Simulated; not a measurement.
# GeSrP2O8, a composed functional: a self-consistent calculation at fixed positions

Program: an electronic-structure code (development build), plane waves with its own PAW datasets. The cell matches entry 1563127 of the Crystallography Open Database, at 0.965 times its volume per atom.

## Input

Lengths are in Å, energies in eV and positions fractional. Keys for the starting density, mixing and convergence are left out.

```yaml
crystal:
  lattice:
    - [3.88855705, 2.50642567, 0.0]
    - [3.88855705, -2.50642567, 0.0]
    - [0.51524925, 0.0, -7.2519526]
  atoms:
    - { symbol: Ge, position: [0.0, 0.0, 0.0] }
    - { symbol: Sr, position: [0.0, 0.0, 0.5] }
    - { symbol: P, position: [0.3665, 0.3665, 0.794] }
    - { symbol: P, position: [0.6335, 0.6335, 0.206] }
    - { symbol: O, position: [0.232, 0.232, 0.9533] }
    - { symbol: O, position: [0.768, 0.768, 0.0467] }
    - { symbol: O, position: [0.3095, 0.3095, 0.6023] }
    - { symbol: O, position: [0.6905, 0.6905, 0.3977] }
    - { symbol: O, position: [0.7283, 0.2341, 0.8132] }
    - { symbol: O, position: [0.7659, 0.2717, 0.1868] }
    - { symbol: O, position: [0.2717, 0.7659, 0.1868] }
    - { symbol: O, position: [0.2341, 0.7283, 0.8132] }
kpoints:
  mp_grid: { grid: [4, 4, 3], shift: [0.0, 0.0, 0.0] }
magnetization:
  spin_polarized: false
scf:
  occupations: { method: gaussian, width: 0.2952 }
  lower_state_search: "off"
hamiltonian:
  pseudopotentials: { kind: paw }
  xc: { exchange: slater, correlation: pbe }
basis:
  ecutwfc: 420
```

## Result

- Free energy: -13391.6912 eV per cell, -1115.9743 eV per atom (its zero depends on the PAW datasets)
- Energy extrapolated to zero smearing: -13391.6912 eV per cell
- Valence electrons: 82
- k-points at the start of the run: 17
- Spin: not polarised

Electrons near each atom are the smooth valence density's integral over a sphere (radii in Å: Ge 1.40, Sr 1.40, P 1.39, O 0.95). The spheres may overlap, only waves up to 11 Å⁻¹ are summed, and the values aren't ionic charges.

| Atom | Electrons |
|---|---|
| Ge 1 | 14.91 |
| Sr 2 | 8.01 |
| P 3 | 10.26 |
| P 4 | 10.26 |
| O 5 | 5.96 |
| O 6 | 5.96 |
| O 7 | 5.86 |
| O 8 | 5.86 |
| O 9 | 5.91 |
| O 10 | 5.91 |
| O 11 | 5.91 |
| O 12 | 5.91 |

Long-wave Fourier components of the smooth valence density, as the integral over the cell of the density times exp(-iG·r), in electrons:

| h k l | d, Å | Re | Im |
|---|---|---|---|
| 0 0 1 | 7.252 | 17.2 | 0.00 |
| 0 1 0 | 4.210 | 10.8 | 0.00 |
| 1 0 0 | 4.210 | 10.8 | 0.00 |
| 1 1 0 | 3.879 | 18.4 | 0.00 |
| 0 1 1 | 3.704 | 19.5 | 0.00 |
| 1 0 1 | 3.704 | 19.5 | 0.00 |
| 0 0 2 | 3.626 | 9.46 | 0.00 |
| 0 1 -1 | 3.582 | -3.66 | 0.00 |
| 1 0 -1 | 3.582 | -3.66 | 0.00 |
| 1 1 1 | 3.526 | -2.92 | 0.00 |
| 1 1 -1 | 3.324 | 19.3 | 0.00 |
| 0 1 2 | 2.801 | 12.9 | 0.00 |
| 1 0 2 | 2.801 | 12.9 | 0.00 |
| 1 1 2 | 2.748 | -4.21 | 0.00 |

This state isn't known to be the ground state.
